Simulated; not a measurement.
# Cu3O8H8, a composed functional: a self-consistent calculation at fixed positions

Program: an electronic-structure code (development build), plane waves with its own PAW datasets. The cell is a crystal's, with a point defect. It was generated, and needn't be a real material.

## Input

Lengths are in Å, energies in eV and positions fractional. Keys for the starting density, mixing and convergence are left out.

```yaml
crystal:
  lattice:
    - [5.756582, 0.021098, 0.043667]
    - [1.420187, -5.138304, -0.009139]
    - [2.839349, -0.009355, -5.065867]
  atoms:
    - { symbol: Cu, position: [0.21568, 0.635368, 0.746557] }
    - { symbol: Cu, position: [0.713251, 0.636968, 0.753637] }
    - { symbol: Cu, position: [0.280522, 0.362996, 0.253614] }
    - { symbol: O, position: [0.408468, 0.883204, 0.74614] }
    - { symbol: O, position: [0.900409, 0.886902, 0.750562] }
    - { symbol: O, position: [0.103415, 0.1161, 0.249771] }
    - { symbol: O, position: [0.600645, 0.119009, 0.244149] }
    - { symbol: O, position: [0.493229, 0.39896, 0.806031] }
    - { symbol: O, position: [0.999149, 0.3979, 0.816415] }
    - { symbol: O, position: [0.442642, 0.601767, 0.310358] }
    - { symbol: O, position: [0.956959, 0.597622, 0.305061] }
    - { symbol: H, position: [0.452458, 0.98544, 0.590133] }
    - { symbol: H, position: [0.968387, 0.984643, 0.580412] }
    - { symbol: H, position: [0.210248, 0.002216, 0.086355] }
    - { symbol: H, position: [0.693274, 0.013053, 0.097715] }
    - { symbol: H, position: [0.044941, 0.193978, 0.807541] }
    - { symbol: H, position: [0.543676, 0.191984, 0.816556] }
    - { symbol: H, position: [0.402421, 0.794196, 0.305969] }
    - { symbol: H, position: [0.898676, 0.804794, 0.310036] }
kpoints:
  mp_grid: { grid: [4, 4, 4], shift: [0.0, 0.0, 0.5] }
magnetization:
  spin_polarized: false
scf:
  occupations: { method: cold, width: 0.2515 }
  lower_state_search: "off"
hamiltonian:
  pseudopotentials: { kind: paw }
  xc:
    exchange: { pbe: { weight: 1.0, kappa: 0.465, mu: 0.2221 } }
    correlation: { pbe: { weight: 1.0, beta: 0.0411 } }
total_charge: -1
basis:
  ecutwfc: 420
```

## Result

- Free energy: -24529.9194 eV per cell, -1291.0484 eV per atom (its zero depends on the PAW datasets)
- Energy extrapolated to zero smearing: -24529.9283 eV per cell
- Valence electrons: 114
- k-points at the start of the run: 32
- Spin: not polarised

Electrons near each atom are the smooth valence density's integral over a sphere (radii in Å: Cu 1.40, O 0.95, H 0.66). The spheres may overlap, only waves up to 11 Å⁻¹ are summed, and the values aren't ionic charges.

| Atom | Electrons |
|---|---|
| Cu 1 | 19.36 |
| Cu 2 | 19.26 |
| Cu 3 | 19.42 |
| O 4 | 5.90 |
| O 5 | 5.85 |
| O 6 | 5.77 |
| O 7 | 5.83 |
| O 8 | 5.79 |
| O 9 | 5.77 |
| O 10 | 5.77 |
| O 11 | 5.71 |
| H 12 | 1.11 |
| H 13 | 0.99 |
| H 14 | 0.94 |
| H 15 | 1.19 |
| H 16 | 0.86 |
| H 17 | 0.83 |
| H 18 | 1.01 |
| H 19 | 0.84 |

Long-wave Fourier components of the smooth valence density, as its integral over the cell times exp(-iG·r), in electrons:

| h k l | d, Å | Re | Im |
|---|---|---|---|
| 0 1 0 | 5.143 | -30.9 | 12.6 |
| 0 0 1 | 5.087 | -0.06 | 16.6 |
| 1 0 0 | 4.909 | -3.55 | -17.1 |
| 1 0 1 | 4.841 | -16.5 | 4.04 |
| 1 1 0 | 4.043 | -9.92 | 12.8 |
| 1 1 1 | 4.024 | 11.9 | 8.98 |
| 0 1 1 | 3.631 | -35.4 | -15.3 |
| 0 1 -1 | 3.603 | 35.7 | 4.80 |
| 1 -1 0 | 3.204 | 12.6 | 8.21 |
| 1 -1 1 | 3.175 | 6.67 | -12.4 |
| 1 0 -1 | 2.916 | 14.4 | -0.97 |
| 1 0 2 | 2.873 | 3.09 | 14.4 |
| 2 0 1 | 2.777 | 6.12 | -12.2 |
| 2 1 1 | 2.766 | 6.71 | 13.4 |

This state isn't known to be the ground state.
